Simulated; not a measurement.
# PLiS4Zn, a composed functional: a self-consistent calculation at fixed positions

Program: an electronic-structure code (development build), plane waves with its own PAW datasets. The cell is strained, with displaced atoms. It was generated, and needn't be a real material.

## Input

Lengths are in Å, energies in eV and positions fractional. Keys for the starting density, mixing and convergence are left out.

```yaml
crystal:
  lattice:
    - [-0.121005, 5.277156, 0.035854]
    - [5.762237, -0.121005, 0.044818]
    - [2.785803, 2.550226, -4.258868]
  atoms:
    - { symbol: P, position: [0.747509, 0.250954, 0.500347] }
    - { symbol: Li, position: [0.478517, 0.489079, 0.021216] }
    - { symbol: S, position: [0.432026, 0.949828, 0.71733] }
    - { symbol: S, position: [0.084813, 0.134361, 0.278514] }
    - { symbol: S, position: [0.854128, 0.342836, 0.736263] }
    - { symbol: S, position: [0.660128, 0.587713, 0.276803] }
    - { symbol: Zn, position: [0.002117, 0.997092, 0.993253] }
kpoints:
  mp_grid: { grid: [4, 4, 4], shift: [0.5, 0.5, 0.0] }
magnetization:
  spin_polarized: false
scf:
  occupations: { method: fermi_dirac }
  lower_state_search: "off"
hamiltonian:
  pseudopotentials: { kind: paw }
  xc:
    exchange: { pbe: { weight: 1.0, kappa: 1.046, mu: 0.1996 } }
    correlation: { pbe: { weight: 1.0, beta: 0.0501 } }
basis:
  ecutwfc: 420
```

## Result

- Free energy: -7886.0629 eV per cell, -1126.5804 eV per atom (its zero depends on the PAW datasets)
- Energy extrapolated to zero smearing: -7886.0629 eV per cell
- Valence electrons: 44
- k-points at the start of the run: 32
- Spin: not polarised

Electrons near each atom are the smooth valence density's integral over a sphere (radii in Å: P 1.39, Li 1.40, S 1.32, Zn 1.40). The spheres may overlap, only waves up to 11 Å⁻¹ are summed, and the values aren't ionic charges.

| Atom | Electrons |
|---|---|
| P 1 | 6.45 |
| Li 2 | 3.12 |
| S 3 | 5.88 |
| S 4 | 5.58 |
| S 5 | 5.71 |
| S 6 | 5.69 |
| Zn 7 | 11.72 |

Long-wave Fourier components of the smooth valence density, as the integral over the cell of the density times exp(-iG·r), in electrons:

| h k l | d, Å | Re | Im |
|---|---|---|---|
| 0 1 0 | 4.820 | 8.73 | -6.50 |
| 0 1 1 | 4.748 | 8.61 | 6.60 |
| 1 0 0 | 4.523 | 7.76 | 5.58 |
| 1 0 1 | 4.468 | 7.73 | -5.33 |
| 0 0 1 | 4.298 | 6.46 | 0.16 |
| 1 -1 0 | 3.977 | 8.55 | -0.88 |
| 1 1 1 | 3.806 | 7.99 | 0.42 |
| 1 -1 1 | 2.920 | 11.4 | -9.57 |
| 1 -1 -1 | 2.918 | 11.9 | 9.52 |
| 1 1 0 | 2.879 | 11.0 | -8.35 |
| 0 2 1 | 2.879 | 2.85 | 1.13 |
| 1 1 2 | 2.821 | 12.3 | 9.42 |
| 2 0 1 | 2.636 | 3.46 | 1.23 |
| 0 1 -1 | 2.582 | 5.12 | -0.62 |

This state isn't known to be the ground state.
